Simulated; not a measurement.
# Cd4As2O6Cl4, r2SCAN: a self-consistent calculation at fixed positions

Program: an electronic-structure code (development build), plane waves with its own PAW datasets. The cell is a known structure type with other elements put in, then strained and with its atoms displaced. It was generated, and needn't be a real material.

## Input

Lengths are in Å, energies in eV and positions fractional. Keys for the starting density, mixing and convergence are left out.

```yaml
crystal:
  lattice:
    - [6.257574, -6.9e-05, 0.002791]
    - [-5.9e-05, 5.389822, -0.001772]
    - [-0.105202, -0.002979, 9.070343]
  atoms:
    - { symbol: Cd, position: [0.28782, 0.244122, 0.43165] }
    - { symbol: Cd, position: [0.73278, 0.759874, 0.561452] }
    - { symbol: Cd, position: [0.539914, 0.237223, 0.836906] }
    - { symbol: Cd, position: [0.468637, 0.749408, 0.145222] }
    - { symbol: As, position: [0.771006, 0.251043, 0.308297] }
    - { symbol: As, position: [0.215559, 0.73186, 0.687608] }
    - { symbol: O, position: [0.751682, 0.243373, 0.129684] }
    - { symbol: O, position: [0.265889, 0.744712, 0.874537] }
    - { symbol: O, position: [0.59096, 0.034145, 0.357112] }
    - { symbol: O, position: [0.402238, 0.514282, 0.642446] }
    - { symbol: O, position: [0.420261, 0.982393, 0.646905] }
    - { symbol: O, position: [0.599306, 0.479973, 0.348796] }
    - { symbol: Cl, position: [0.243157, 0.256057, 0.091484] }
    - { symbol: Cl, position: [0.755619, 0.744655, 0.898093] }
    - { symbol: Cl, position: [0.889494, 0.267367, 0.651388] }
    - { symbol: Cl, position: [0.111233, 0.72984, 0.347166] }
kpoints:
  mp_grid: { grid: [3, 4, 2], shift: [0.0, 0.0, 0.5] }
magnetization:
  spin_polarized: false
scf:
  occupations: { method: methfessel_paxton, width: 0.0514 }
  lower_state_search: "off"
hamiltonian:
  pseudopotentials: { kind: paw }
  xc: r2scan
basis:
  ecutwfc: 500
```

## Result

- Free energy: -50546.5014 eV per cell, -3159.1563 eV per atom (its zero depends on the PAW datasets)
- Energy extrapolated to zero smearing: -50546.5006 eV per cell
- Valence electrons: 174
- k-points at the start of the run: 12
- Spin: not polarised

Electrons near each atom are the smooth valence density's integral over a sphere (radii in Å: Cd 1.40, As 1.40, O 0.95, Cl 1.28). The spheres may overlap, only waves up to 11 Å⁻¹ are summed, and the values aren't ionic charges.

| Atom | Electrons |
|---|---|
| Cd 1 | 18.38 |
| Cd 2 | 18.33 |
| Cd 3 | 18.32 |
| Cd 4 | 18.26 |
| As 5 | 16.34 |
| As 6 | 15.34 |
| O 7 | 5.73 |
| O 8 | 5.62 |
| O 9 | 5.78 |
| O 10 | 5.75 |
| O 11 | 5.63 |
| O 12 | 5.78 |
| Cl 13 | 6.09 |
| Cl 14 | 6.11 |
| Cl 15 | 6.17 |
| Cl 16 | 6.16 |

Long-wave Fourier components of the smooth valence density, as its integral over the cell times exp(-iG·r), in electrons:

| h k l | d, Å | Re | Im |
|---|---|---|---|
| 0 0 1 | 9.070 | -26.6 | 0.47 |
| 1 0 0 | 6.257 | -46.1 | 1.87 |
| 0 1 0 | 5.390 | -0.31 | -0.80 |
| 1 0 -1 | 5.178 | -17.3 | -1.16 |
| 1 0 1 | 5.124 | 0.36 | -0.24 |
| 0 1 -1 | 4.635 | 16.1 | 1.15 |
| 0 1 1 | 4.632 | -15.9 | 1.63 |
| 0 0 2 | 4.535 | -12.4 | -0.74 |
| 1 -1 0 | 4.084 | -10.1 | -0.08 |
| 1 1 0 | 4.084 | 4.16 | 5.34 |
| 1 1 -1 | 3.735 | 38.8 | -3.77 |
| 1 -1 -1 | 3.733 | -34.0 | 5.49 |
| 1 -1 1 | 3.714 | -1.52 | 1.74 |
| 1 1 1 | 3.713 | -1.17 | -6.32 |

This state isn't known to be the ground state.
